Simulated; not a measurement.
# Mo6I2, PBE: a self-consistent calculation at fixed positions

Program: an electronic-structure code (development build), plane waves with its own PAW datasets. The cell is a known structure type with other elements put in, then strained and with its atoms displaced. It was generated, and needn't be a real material.

## Input

Lengths are in Å, energies in eV and positions fractional. Keys for the starting density, mixing and convergence are left out.

```yaml
crystal:
  lattice:
    - [5.513311, -0.007535, 0.004141]
    - [-0.007535, 5.525695, -0.002488]
    - [0.004141, -0.002488, 5.519928]
  atoms:
    - { symbol: Mo, position: [0.178056, 0.983666, 0.529016] }
    - { symbol: Mo, position: [0.496404, 0.720404, 0.01662] }
    - { symbol: Mo, position: [0.754536, 0.98744, 0.538957] }
    - { symbol: Mo, position: [0.531335, 0.238297, 0.053979] }
    - { symbol: Mo, position: [0.95252, 0.482446, 0.682501] }
    - { symbol: Mo, position: [0.984728, 0.471916, 0.255069] }
    - { symbol: I, position: [0.00141, 0.98766, 0.026629] }
    - { symbol: I, position: [0.500521, 0.500351, 0.50367] }
kpoints:
  mp_grid: { grid: [3, 3, 3], shift: [0.0, 0.5, 0.0] }
magnetization:
  spin_polarized: false
scf:
  occupations: { method: fermi_dirac }
  lower_state_search: "off"
hamiltonian:
  pseudopotentials: { kind: paw }
  xc: pbe
basis:
  ecutwfc: 420
```

## Result

- Free energy: -44751.8357 eV per cell, -5593.9795 eV per atom (its zero depends on the PAW datasets)
- Energy extrapolated to zero smearing: -44751.6681 eV per cell
- Valence electrons: 118
- k-points at the start of the run: 14
- Spin: not polarised

Electrons near each atom are the smooth valence density's integral over a sphere (radii in Å: Mo 1.40, I 1.40). The spheres may overlap, only waves up to 11 Å⁻¹ are summed, and the values aren't ionic charges.

| Atom | Electrons |
|---|---|
| Mo 1 | 12.61 |
| Mo 2 | 12.39 |
| Mo 3 | 12.62 |
| Mo 4 | 12.42 |
| Mo 5 | 12.65 |
| Mo 6 | 12.59 |
| I 7 | 15.09 |
| I 8 | 15.13 |

Long-wave Fourier components of the smooth valence density, as its integral over the cell times exp(-iG·r), in electrons:

| h k l | d, Å | Re | Im |
|---|---|---|---|
| 0 1 0 | 5.526 | -1.21 | -0.27 |
| 0 0 1 | 5.520 | -5.54 | -3.20 |
| 1 0 0 | 5.513 | 5.07 | 7.63 |
| 1 -1 0 | 3.908 | 8.39 | -1.35 |
| 0 1 -1 | 3.907 | 11.5 | -2.48 |
| 1 0 1 | 3.904 | -5.10 | 0.92 |
| 0 1 1 | 3.904 | 5.16 | 2.58 |
| 1 0 -1 | 3.898 | -1.42 | -2.15 |
| 1 1 0 | 3.897 | 13.8 | -4.11 |
| 1 -1 1 | 3.192 | -1.41 | 0.68 |
| 1 -1 -1 | 3.187 | -0.49 | -0.71 |
| 1 1 1 | 3.184 | 4.01 | 0.51 |
| 1 1 -1 | 3.183 | -0.02 | 1.05 |
| 0 2 0 | 2.763 | 32.5 | 4.42 |

This state isn't known to be the ground state.
